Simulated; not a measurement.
# SiHf, r2SCANh: a self-consistent calculation at fixed positions

Program: an electronic-structure code (development build), plane waves with its own PAW datasets. The cell is a known structure type with other elements put in, at an estimated volume. It was generated, and needn't be a real material.

## Input

Lengths are in Å, energies in eV and positions fractional. Keys for the starting density, mixing and convergence are left out.

```yaml
crystal:
  lattice:
    - [3.302686, 0.0, 0.0]
    - [0.0, 3.302686, 0.0]
    - [0.0, 0.0, 3.302686]
  atoms:
    - { symbol: Si, position: [0.5, 0.5, 0.5] }
    - { symbol: Hf, position: [0.0, 0.0, 0.0] }
kpoints:
  mp_grid: { grid: [4, 4, 4], shift: [0, 0, 0] }
magnetization:
  spin_polarized: false
scf:
  occupations: { method: fermi_dirac }
hamiltonian:
  pseudopotentials: { kind: paw }
  xc: r2scanh
basis:
  ecutwfc: 500
```

## Result

The hybrid ran on the mesh above. Its free energy and density were then corrected to a 5×5×5 mesh, by adding the change that an r2SCAN run showed between the two meshes.

- Free energy: -16370.6584 eV per cell, -8185.3292 eV per atom (its zero depends on the PAW datasets)
- Valence electrons: 30
- k-points at the start of the run: 10
- Spin: not polarised

Electrons near each atom are the smooth valence density's integral over a sphere (radii in Å: Si 1.40, Hf 1.40). The spheres may overlap, only waves up to 11 Å⁻¹ are summed, and the values aren't ionic charges.

| Atom | Electrons |
|---|---|
| Si 1 | 3.39 |
| Hf 2 | 24.00 |

Long-wave Fourier components of the smooth valence density, as its integral over the cell times exp(-iG·r), in electrons:

| h k l | d, Å | Re | Im |
|---|---|---|---|
| 0 0 1 | 3.303 | 17.1 | 0.00 |
| 0 1 0 | 3.303 | 17.1 | 0.00 |
| 1 0 0 | 3.303 | 17.1 | 0.00 |
| 0 1 1 | 2.335 | 14.5 | 0.00 |
| 0 1 -1 | 2.335 | 14.5 | 0.00 |
| 1 0 1 | 2.335 | 14.5 | 0.00 |
| 1 0 -1 | 2.335 | 14.5 | 0.00 |
| 1 1 0 | 2.335 | 14.5 | 0.00 |
| 1 -1 0 | 2.335 | 14.5 | 0.00 |
| 1 1 1 | 1.907 | 11.6 | 0.00 |
| 1 1 -1 | 1.907 | 11.6 | 0.00 |
| 1 -1 1 | 1.907 | 11.6 | 0.00 |
| 1 -1 -1 | 1.907 | 11.6 | 0.00 |
| 0 0 2 | 1.651 | 9.24 | 0.00 |

This state isn't known to be the ground state.
